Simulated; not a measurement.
# PtMn, r2SCAN: a self-consistent calculation at fixed positions

Program: an electronic-structure code (development build), plane waves with its own PAW datasets. The system is an isolated atom, molecule or cluster in a periodic box.

## Input

Lengths are in Å, energies in eV and positions fractional. Keys for the starting density, mixing and convergence are left out.

```yaml
crystal:
  lattice:
    - [8.532589, 0.0, 0.0]
    - [0.0, 7.5132, 0.0]
    - [0.0, 0.0, 10.896628]
  atoms:
    - { symbol: Pt, position: [0.427788789, 0.489974954, 0.333434372], spin: 2.0 }
    - { symbol: Mn, position: [0.572211211, 0.510025046, 0.666565628], spin: 5.0 }
kpoints:
  mp_grid: { grid: [1, 1, 1], shift: [0.0, 0.0, 0.0] }
magnetization:
  spin_polarized: true
scf:
  occupations: { method: fermi_dirac }
hamiltonian:
  pseudopotentials: { kind: paw }
  xc: r2scan
basis:
  ecutwfc: 500
```

## Result

- Free energy: -16432.6528 eV per cell, -8216.3264 eV per atom (its zero depends on the PAW datasets)
- Energy extrapolated to zero smearing: -16432.6277 eV per cell
- Valence electrons: 33
- k-points at the start of the run: 1
- Spin: collinear
- Total spin moment of the cell: about 7.0 μB

Electrons near each atom are the smooth valence density's integral over a sphere (radii in Å: Pt 1.40, Mn 1.40). The spheres may overlap, only waves up to 11 Å⁻¹ are summed, and the values aren't ionic charges. The spin moments are the program's own, from other spheres that don't overlap.

| Atom | Electrons | Spin moment, μB |
|---|---|---|
| Pt 1 | 16.49 | 1.42 |
| Mn 2 | 13.45 | 5.28 |

Long-wave Fourier components of the smooth valence density, as its integral over the cell times exp(-iG·r), in electrons:

| h k l | d, Å | Re | Im |
|---|---|---|---|
| 0 0 1 | 10.897 | -15.9 | -2.87 |
| 1 0 0 | 8.533 | -27.8 | -1.35 |
| 0 1 0 | 7.513 | -30.2 | -0.19 |
| 1 0 1 | 6.718 | 2.21 | 2.87 |
| 1 0 -1 | 6.718 | 24.6 | -1.54 |
| 0 1 1 | 6.185 | 13.1 | 2.45 |
| 0 1 -1 | 6.185 | 16.2 | -2.22 |
| 1 1 0 | 5.639 | 24.7 | 1.17 |
| 1 -1 0 | 5.639 | 26.5 | 0.98 |
| 0 0 2 | 5.448 | -13.9 | 2.24 |
| 1 1 1 | 5.008 | -0.30 | -2.23 |
| 1 1 -1 | 5.008 | -23.6 | 1.04 |
| 1 -1 1 | 5.008 | -3.75 | -2.35 |
| 1 -1 -1 | 5.008 | -21.9 | 1.42 |

This state isn't known to be the ground state.
